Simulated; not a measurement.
# Ge2Zn2S8Li4, r2SCAN: a self-consistent calculation at fixed positions

Program: an electronic-structure code (development build), plane waves with its own PAW datasets. The cell is a slab in vacuum. It was generated, and needn't be a real material.

## Input

Lengths are in Å, energies in eV and positions fractional. Keys for the starting density, mixing and convergence are left out.

```yaml
crystal:
  lattice:
    - [9.365973, 0.0, 0.0]
    - [-0.178482, -8.014235, 0.0]
    - [0.0, 0.0, 17.426039]
  atoms:
    - { symbol: Ge, position: [0.09485, 0.019512, 0.244141] }
    - { symbol: Ge, position: [0.689244, 0.51025, 0.208415] }
    - { symbol: Zn, position: [0.948841, 0.778925, 0.079661] }
    - { symbol: Zn, position: [0.382216, 0.273153, 0.116765] }
    - { symbol: S, position: [0.782525, 0.970787, 0.048357] }
    - { symbol: S, position: [0.357708, 0.512181, 0.029281] }
    - { symbol: S, position: [0.107571, 0.766344, 0.16204] }
    - { symbol: S, position: [0.522146, 0.221984, 0.183111] }
    - { symbol: S, position: [0.406558, 0.982773, 0.006817] }
    - { symbol: S, position: [0.781476, 0.536216, 0.083187] }
    - { symbol: S, position: [0.141926, 0.227446, 0.154614] }
    - { symbol: S, position: [0.519606, 0.715564, 0.213356] }
    - { symbol: Li, position: [0.964271, 0.32883, 0.051641] }
    - { symbol: Li, position: [0.365153, 0.759877, 0.096885] }
    - { symbol: Li, position: [0.678854, 0.983821, 0.186259] }
    - { symbol: Li, position: [0.107213, 0.475533, 0.233964] }
kpoints:
  mp_grid: { grid: [2, 3, 1], shift: [0.0, 0.0, 0.0] }
magnetization:
  spin_polarized: false
scf:
  occupations: { method: methfessel_paxton, width: 0.044 }
  lower_state_search: "off"
hamiltonian:
  pseudopotentials: { kind: paw }
  xc: r2scan
basis:
  ecutwfc: 500
```

## Result

- Free energy: -23324.8489 eV per cell, -1457.8031 eV per atom (its zero depends on the PAW datasets)
- Energy extrapolated to zero smearing: -23324.8489 eV per cell
- Valence electrons: 112
- k-points at the start of the run: 4
- Spin: not polarised

Electrons near each atom are the smooth valence density's integral over a sphere (radii in Å: Ge 1.40, Zn 1.40, S 1.32, Li 1.40). The spheres may overlap, only waves up to 11 Å⁻¹ are summed, and the values aren't ionic charges.

| Atom | Electrons |
|---|---|
| Ge 1 | 12.57 |
| Ge 2 | 12.67 |
| Zn 3 | 11.49 |
| Zn 4 | 11.91 |
| S 5 | 5.09 |
| S 6 | 5.05 |
| S 7 | 5.44 |
| S 8 | 5.71 |
| S 9 | 4.88 |
| S 10 | 5.22 |
| S 11 | 5.36 |
| S 12 | 5.21 |
| Li 13 | 2.37 |
| Li 14 | 2.82 |
| Li 15 | 2.52 |
| Li 16 | 2.38 |

Long-wave Fourier components of the smooth valence density, as the integral over the cell of the density times exp(-iG·r), in electrons:

| h k l | d, Å | Re | Im |
|---|---|---|---|
| 0 0 1 | 17.426 | 62.5 | -75.6 |
| 1 0 0 | 9.364 | 0.44 | -2.69 |
| 0 0 2 | 8.713 | -13.8 | -62.0 |
| 1 0 1 | 8.248 | -3.31 | -3.67 |
| 1 0 -1 | 8.248 | -1.29 | 1.38 |
| 0 1 0 | 8.014 | 0.48 | 2.72 |
| 0 1 1 | 7.281 | -1.95 | 4.62 |
| 0 1 -1 | 7.281 | -0.40 | 2.26 |
| 1 0 2 | 6.379 | -1.71 | 0.38 |
| 1 0 -2 | 6.379 | -2.81 | -0.93 |
| 1 -1 0 | 6.157 | 26.2 | -25.9 |
| 1 1 0 | 6.023 | 1.70 | -0.39 |
| 0 1 2 | 5.899 | 0.69 | 11.5 |
| 0 1 -2 | 5.899 | 1.22 | -0.64 |

This state isn't known to be the ground state.
